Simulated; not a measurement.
# Sb2YbMg2, PBE0: a self-consistent calculation at fixed positions

Program: an electronic-structure code (development build), plane waves with its own PAW datasets. The cell is strained, with displaced atoms. It was generated, and needn't be a real material.

## Input

Lengths are in Å, energies in eV and positions fractional. Keys for the starting density, mixing and convergence are left out.

```yaml
crystal:
  lattice:
    - [4.631088, -0.088187, 0.064208]
    - [-2.391916, 4.076037, -0.046329]
    - [0.104114, -0.026635, 7.613286]
  atoms:
    - { symbol: Sb, position: [0.700076, 0.351248, 0.250878] }
    - { symbol: Sb, position: [0.302188, 0.660387, 0.732616] }
    - { symbol: Yb, position: [0.987773, 0.97975, 0.015893] }
    - { symbol: Mg, position: [0.674359, 0.279276, 0.647792] }
    - { symbol: Mg, position: [0.360832, 0.67113, 0.360047] }
kpoints:
  mp_grid: { grid: [3, 3, 1], shift: [0, 0, 0] }
magnetization:
  spin_polarized: false
scf:
  occupations: { method: fermi_dirac }
hamiltonian:
  pseudopotentials: { kind: paw }
  xc: pbe0
basis:
  ecutwfc: 420
```

## Result

The hybrid ran on the mesh above. Its free energy and density were then corrected to a 5×5×3 mesh, by adding the change that a PBE run showed between the two meshes.

- Free energy: -30619.7380 eV per cell, -6123.9476 eV per atom (its zero depends on the PAW datasets)
- Valence electrons: 74
- k-points at the start of the run: 5
- Spin: not polarised

Electrons near each atom are the smooth valence density's integral over a sphere (radii in Å: Sb 1.40, Yb 1.40, Mg 1.40). The spheres may overlap, only waves up to 11 Å⁻¹ are summed, and the values aren't ionic charges.

| Atom | Electrons |
|---|---|
| Sb 1 | 13.32 |
| Sb 2 | 13.34 |
| Yb 3 | 22.04 |
| Mg 4 | 9.00 |
| Mg 5 | 8.94 |

Long-wave Fourier components of the smooth valence density, as its integral over the cell times exp(-iG·r), in electrons:

| h k l | d, Å | Re | Im |
|---|---|---|---|
| 0 0 1 | 7.611 | 9.14 | -2.00 |
| 1 -1 0 | 4.080 | -3.67 | 1.14 |
| 0 1 0 | 4.030 | 1.17 | 2.09 |
| 1 0 0 | 3.949 | 3.30 | 2.44 |
| 0 0 2 | 3.805 | -6.48 | -5.74 |
| 1 -1 1 | 3.638 | 16.9 | -8.41 |
| 0 1 -1 | 3.571 | 27.1 | 1.04 |
| 1 -1 -1 | 3.556 | 31.2 | 1.45 |
| 0 1 1 | 3.552 | 16.1 | 2.11 |
| 1 0 1 | 3.535 | 32.9 | 1.12 |
| 1 0 -1 | 3.477 | 13.9 | 2.98 |
| 1 -1 2 | 2.822 | 18.8 | 0.33 |
| 0 1 -2 | 2.775 | 35.9 | 6.78 |
| 1 0 2 | 2.768 | 31.7 | -3.69 |

This state isn't known to be the ground state.
